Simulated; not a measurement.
# Mg2I4, r2SCAN: a self-consistent calculation at fixed positions

Program: an electronic-structure code (development build), plane waves with its own PAW datasets. The cell is disordered. It was generated, and needn't be a real material.

## Input

Lengths are in Å, energies in eV and positions fractional. Keys for the starting density, mixing and convergence are left out.

```yaml
crystal:
  lattice:
    - [6.074542, 1.279334, 0.45515]
    - [0.508228, 5.921359, -0.580326]
    - [0.26917, -1.220584, 6.528193]
  atoms:
    - { symbol: Mg, position: [0.309688, 0.531632, 0.326727] }
    - { symbol: Mg, position: [0.35238, 0.068878, 0.496866] }
    - { symbol: I, position: [0.875237, 0.075045, 0.283352] }
    - { symbol: I, position: [0.517307, 0.999218, 0.941166] }
    - { symbol: I, position: [0.213669, 0.61728, 0.860939] }
    - { symbol: I, position: [0.766958, 0.432525, 0.961234] }
kpoints:
  mp_grid: { grid: [3, 4, 3], shift: [0.5, 0.0, 0.5] }
magnetization:
  spin_polarized: false
scf:
  occupations: { method: fermi_dirac, width: 0.0502 }
  lower_state_search: "off"
hamiltonian:
  pseudopotentials: { kind: paw }
  xc: r2scan
basis:
  ecutwfc: 500
```

## Result

- Free energy: -33964.6680 eV per cell, -5660.7780 eV per atom (its zero depends on the PAW datasets)
- Energy extrapolated to zero smearing: -33964.6428 eV per cell
- Valence electrons: 88
- k-points at the start of the run: 19
- Spin: not polarised

Electrons near each atom are the smooth valence density's integral over a sphere (radii in Å: Mg 1.40, I 1.40). The spheres may overlap, only waves up to 11 Å⁻¹ are summed, and the values aren't ionic charges.

| Atom | Electrons |
|---|---|
| Mg 1 | 8.56 |
| Mg 2 | 8.54 |
| I 3 | 15.04 |
| I 4 | 15.04 |
| I 5 | 15.02 |
| I 6 | 15.05 |

Long-wave Fourier components of the smooth valence density, as its integral over the cell times exp(-iG·r), in electrons:

| h k l | d, Å | Re | Im |
|---|---|---|---|
| 0 0 1 | 6.307 | 21.9 | -2.10 |
| 1 0 0 | 5.896 | -7.64 | -2.72 |
| 0 1 0 | 5.455 | 2.79 | -4.60 |
| 0 1 -1 | 4.947 | -1.80 | 15.3 |
| 1 1 0 | 4.827 | 7.66 | 7.45 |
| 1 0 1 | 4.706 | 3.91 | 5.30 |
| 1 1 -1 | 4.120 | -5.06 | 10.8 |
| 1 0 -1 | 3.995 | -12.1 | 21.1 |
| 0 1 1 | 3.612 | -19.3 | -4.87 |
| 1 1 1 | 3.599 | 1.96 | -16.5 |
| 1 -1 1 | 3.529 | -8.09 | -20.0 |
| 1 -1 0 | 3.496 | -23.0 | 8.75 |
| 0 1 -2 | 3.188 | 6.59 | 2.07 |
| 0 0 2 | 3.154 | 8.65 | 32.8 |

This state isn't known to be the ground state.
